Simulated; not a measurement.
# Rb2KF6Ir, PBE: a self-consistent calculation at fixed positions

Program: an electronic-structure code (development build), plane waves with its own PAW datasets. The cell is a known structure type with other elements put in, then strained and with its atoms displaced. It was generated, and needn't be a real material.

## Input

Lengths are in Å, energies in eV and positions fractional. Keys for the starting density, mixing and convergence are left out.

```yaml
crystal:
  lattice:
    - [0.08176, 4.219065, 4.445705]
    - [4.596318, 0.072884, 4.454581]
    - [4.621626, 4.253248, 0.047577]
  atoms:
    - { symbol: Rb, position: [0.240532, 0.263433, 0.240553] }
    - { symbol: Rb, position: [0.730196, 0.748754, 0.754675] }
    - { symbol: K, position: [0.49665, 0.462793, 0.500218] }
    - { symbol: F, position: [0.760443, 0.212249, 0.241598] }
    - { symbol: F, position: [0.216498, 0.786035, 0.230079] }
    - { symbol: F, position: [0.215023, 0.783968, 0.785273] }
    - { symbol: F, position: [0.809364, 0.23326, 0.733082] }
    - { symbol: F, position: [0.269291, 0.196122, 0.741362] }
    - { symbol: F, position: [0.78048, 0.797959, 0.203988] }
    - { symbol: Ir, position: [0.004026, 0.983345, 0.021478] }
kpoints:
  mp_grid: { grid: [4, 4, 4], shift: [0.0, 0.5, 0.0] }
magnetization:
  spin_polarized: false
scf:
  occupations: { method: gaussian, width: 0.0101 }
  lower_state_search: "off"
hamiltonian:
  pseudopotentials: { kind: paw }
  xc: pbe
basis:
  ecutwfc: 420
```

## Result

- Free energy: -24861.9284 eV per cell, -2486.1928 eV per atom (its zero depends on the PAW datasets)
- Energy extrapolated to zero smearing: -24861.9284 eV per cell
- Valence electrons: 86
- k-points at the start of the run: 32
- Spin: not polarised

Electrons near each atom are the smooth valence density's integral over a sphere (radii in Å: Rb 1.40, K 1.40, F 0.96, Ir 1.40). The spheres may overlap, only waves up to 11 Å⁻¹ are summed, and the values aren't ionic charges.

| Atom | Electrons |
|---|---|
| Rb 1 | 7.45 |
| Rb 2 | 7.46 |
| K 3 | 8.07 |
| F 4 | 6.72 |
| F 5 | 6.88 |
| F 6 | 6.71 |
| F 7 | 6.72 |
| F 8 | 6.72 |
| F 9 | 6.82 |
| Ir 10 | 16.89 |

Long-wave Fourier components of the smooth valence density, as its integral over the cell times exp(-iG·r), in electrons:

| h k l | d, Å | Re | Im |
|---|---|---|---|
| 1 1 1 | 5.147 | 15.0 | -2.43 |
| 0 0 1 | 5.074 | 10.4 | -1.58 |
| 0 1 0 | 5.032 | 15.3 | -0.33 |
| 1 0 0 | 5.023 | 12.2 | -0.74 |
| 0 1 1 | 4.567 | 20.3 | 5.39 |
| 1 1 0 | 4.426 | 20.6 | 2.99 |
| 1 0 1 | 4.199 | 20.3 | -3.41 |
| 1 2 1 | 3.198 | 15.5 | 1.59 |
| 1 0 -1 | 3.159 | 13.8 | 1.66 |
| 1 1 2 | 3.129 | 13.3 | 2.24 |
| 2 1 1 | 3.059 | 13.7 | 5.27 |
| 1 -1 0 | 3.054 | 13.6 | -3.59 |
| 0 1 -1 | 3.033 | 13.3 | 7.59 |
| 1 2 2 | 2.755 | 2.99 | -1.63 |

This state isn't known to be the ground state.
